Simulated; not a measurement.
# F, PBE: a self-consistent calculation at fixed positions

Program: an electronic-structure code (development build), plane waves with its own PAW datasets. The system is an isolated atom, molecule or cluster in a periodic box.

## Input

Lengths are in Å, energies in eV and positions fractional. Keys for the starting density, mixing and convergence are left out.

```yaml
crystal:
  lattice:
    - [10.668382, 0.0, 0.0]
    - [0.0, 11.310841, 0.0]
    - [0.0, 0.0, 10.744358]
  atoms:
    - { symbol: F, position: [0.5, 0.5, 0.5], spin: 1.0 }
kpoints:
  mp_grid: { grid: [1, 1, 1], shift: [0.0, 0.0, 0.0] }
magnetization:
  spin_polarized: true
scf:
  occupations: { method: gaussian, width: 0.0247 }
hamiltonian:
  pseudopotentials: { kind: paw }
  xc: pbe
basis:
  ecutwfc: 420
```

## Result

- Free energy: -804.4312 eV per cell, -804.4312 eV per atom (its zero depends on the PAW datasets)
- Energy extrapolated to zero smearing: -804.4312 eV per cell
- Valence electrons: 7
- k-points at the start of the run: 1
- Spin: collinear
- Total spin moment of the cell: about 1.0 μB

Electrons near each atom are the smooth valence density's integral over a sphere (radii in Å: F 0.96). The spheres may overlap, only waves up to 11 Å⁻¹ are summed, and the values aren't ionic charges. The spin moments are the program's own, from other spheres that don't overlap.

| Atom | Electrons | Spin moment, μB |
|---|---|---|
| F 1 | 6.24 | 1.00 |

Long-wave Fourier components of the smooth valence density, as its integral over the cell times exp(-iG·r), in electrons:

| h k l | d, Å | Re | Im |
|---|---|---|---|
| 0 1 0 | 11.311 | -6.84 | 0.00 |
| 0 0 1 | 10.744 | -6.85 | 0.00 |
| 1 0 0 | 10.668 | -6.82 | 0.00 |
| 0 1 1 | 7.790 | 6.70 | 0.00 |
| 0 1 -1 | 7.790 | 6.70 | 0.00 |
| 1 1 0 | 7.761 | 6.67 | 0.00 |
| 1 -1 0 | 7.761 | 6.67 | 0.00 |
| 1 0 1 | 7.570 | 6.68 | 0.00 |
| 1 0 -1 | 7.570 | 6.68 | 0.00 |
| 1 1 1 | 6.291 | -6.53 | 0.00 |
| 1 1 -1 | 6.291 | -6.53 | 0.00 |
| 1 -1 1 | 6.291 | -6.53 | 0.00 |
| 1 -1 -1 | 6.291 | -6.53 | 0.00 |
| 0 2 0 | 5.655 | 6.39 | 0.00 |

This state isn't known to be the ground state.
